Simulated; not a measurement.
# LaS2Na, PBE: a self-consistent calculation at fixed positions

Program: an electronic-structure code (development build), plane waves with its own PAW datasets. The cell is a known structure type with other elements put in, at an estimated volume. It was generated, and needn't be a real material.

## Input

Lengths are in Å, energies in eV and positions fractional. Keys for the starting density, mixing and convergence are left out.

```yaml
crystal:
  lattice:
    - [4.019849, 0.0, 0.0]
    - [-2.009925, 3.481296, 0.0]
    - [-2.009925, 1.160432, 7.15201]
  atoms:
    - { symbol: La, position: [0.5, 0.5, 0.5] }
    - { symbol: S, position: [0.2337, 0.7663, 0.7011] }
    - { symbol: S, position: [0.7663, 0.2337, 0.2989] }
    - { symbol: Na, position: [0.0, 0.0, 0.0] }
kpoints:
  mp_grid: { grid: [5, 5, 3], shift: [0.5, 0.5, 0.5] }
magnetization:
  spin_polarized: false
scf:
  occupations: { method: fermi_dirac }
  lower_state_search: "off"
hamiltonian:
  pseudopotentials: { kind: paw }
  xc: pbe
basis:
  ecutwfc: 420
```

## Result

- Free energy: -9547.4182 eV per cell, -2386.8545 eV per atom (its zero depends on the PAW datasets)
- Energy extrapolated to zero smearing: -9547.4182 eV per cell
- Valence electrons: 32
- k-points at the start of the run: 24
- Spin: not polarised

Electrons near each atom are the smooth valence density's integral over a sphere (radii in Å: La 1.40, S 1.32, Na 1.40). The spheres may overlap, only waves up to 11 Å⁻¹ are summed, and the values aren't ionic charges.

| Atom | Electrons |
|---|---|
| La 1 | 8.37 |
| S 2 | 5.46 |
| S 3 | 5.46 |
| Na 4 | 8.15 |

Long-wave Fourier components of the smooth valence density, as its integral over the cell times exp(-iG·r), in electrons:

| h k l | d, Å | Re | Im |
|---|---|---|---|
| 0 0 1 | 7.152 | -3.87 | 0.00 |
| 0 0 2 | 3.576 | 6.58 | 0.00 |
| 1 0 0 | 3.436 | 2.74 | 0.00 |
| 1 -1 -1 | 3.436 | 2.74 | 0.00 |
| 0 1 0 | 3.436 | 2.74 | 0.00 |
| 1 0 -1 | 3.311 | 5.42 | 0.00 |
| 1 -1 0 | 3.311 | 5.42 | 0.00 |
| 0 1 1 | 3.311 | 5.42 | 0.00 |
| 0 1 -1 | 2.920 | 15.2 | 0.00 |
| 1 0 1 | 2.920 | 15.2 | 0.00 |
| 1 -1 -2 | 2.920 | 15.2 | 0.00 |
| 1 0 -2 | 2.704 | 5.18 | 0.00 |
| 0 1 2 | 2.704 | 5.18 | 0.00 |
| 1 -1 1 | 2.704 | 5.18 | 0.00 |

This state isn't known to be the ground state.
